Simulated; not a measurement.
# Tb2O4, PBE +U: a self-consistent calculation at fixed positions

Program: an electronic-structure code (development build), plane waves with its own PAW datasets. The cell is a known structure type with other elements put in, at an estimated volume. It was generated, and needn't be a real material.

## Input

Lengths are in Å, energies in eV and positions fractional. Keys for the starting density, mixing and convergence are left out.

```yaml
crystal:
  lattice:
    - [2.55579769, 2.55579769, 0.0]
    - [-2.55579769, 2.55579769, 0.0]
    - [0.0, 0.0, 5.11159538]
  atoms:
    - { symbol: Tb, position: [0.0, 0.0, 0.0], spin: 7.0 }
    - { symbol: Tb, position: [0.5, 0.5, 0.5], spin: -7.0 }
    - { symbol: O, position: [0.5, 0.0, 0.25] }
    - { symbol: O, position: [0.0, 0.5, 0.75] }
    - { symbol: O, position: [0.5, 0.0, 0.75] }
    - { symbol: O, position: [0.0, 0.5, 0.25] }
kpoints:
  mp_grid: { grid: [5, 5, 4], shift: [0.0, 0.0, 0.5] }
magnetization:
  spin_polarized: true
scf:
  occupations: { method: fermi_dirac, width: 0.091 }
hamiltonian:
  pseudopotentials: { kind: paw }
  xc: pbe
  hubbard:
    projectors: all-electron-ortho-atomic
    sites: [{ species: Tb, l: f, u_eff: 2.83 }]
basis:
  ecutwfc: 420
```

## Result

- Free energy: -22163.1024 eV per cell, -3693.8504 eV per atom (its zero depends on the PAW datasets)
- Energy extrapolated to zero smearing: -22163.1002 eV per cell
- Valence electrons: 62
- k-points at the start of the run: 12
- Spin: collinear
- Total spin moment of the cell: about 0.0 μB

Electrons near each atom are the smooth valence density's integral over a sphere (radii in Å: Tb 1.40, O 0.95). The spheres may overlap, only waves up to 11 Å⁻¹ are summed, and the values aren't ionic charges. The spin moments are the program's own, from other spheres that don't overlap.

| Atom | Electrons | Spin moment, μB |
|---|---|---|
| Tb 1 | 17.10 | 6.36 |
| Tb 2 | 17.10 | -6.36 |
| O 3 | 5.78 | 0.00 |
| O 4 | 5.78 | 0.00 |
| O 5 | 5.78 | 0.00 |
| O 6 | 5.78 | 0.00 |

Long-wave Fourier components of the smooth valence density, as its integral over the cell times exp(-iG·r), in electrons:

| h k l | d, Å | Re | Im |
|---|---|---|---|
| 0 1 1 | 2.951 | 22.6 | 0.00 |
| 0 1 -1 | 2.951 | 22.6 | 0.00 |
| 1 0 1 | 2.951 | 22.6 | 0.00 |
| 1 0 -1 | 2.951 | 22.6 | 0.00 |
| 0 0 2 | 2.556 | 3.64 | 0.00 |
| 1 1 0 | 2.556 | 3.65 | 0.00 |
| 1 -1 0 | 2.556 | 3.65 | 0.00 |
| 0 2 0 | 1.807 | 23.2 | 0.00 |
| 1 1 2 | 1.807 | 23.2 | 0.00 |
| 1 1 -2 | 1.807 | 23.2 | 0.00 |
| 1 -1 2 | 1.807 | 23.2 | 0.00 |
| 1 -1 -2 | 1.807 | 23.2 | 0.00 |
| 2 0 0 | 1.807 | 23.2 | 0.00 |
| 0 1 3 | 1.541 | 9.46 | 0.00 |

This state isn't known to be the ground state. An open f shell has many self-consistent states, and a run often ends in a higher one.
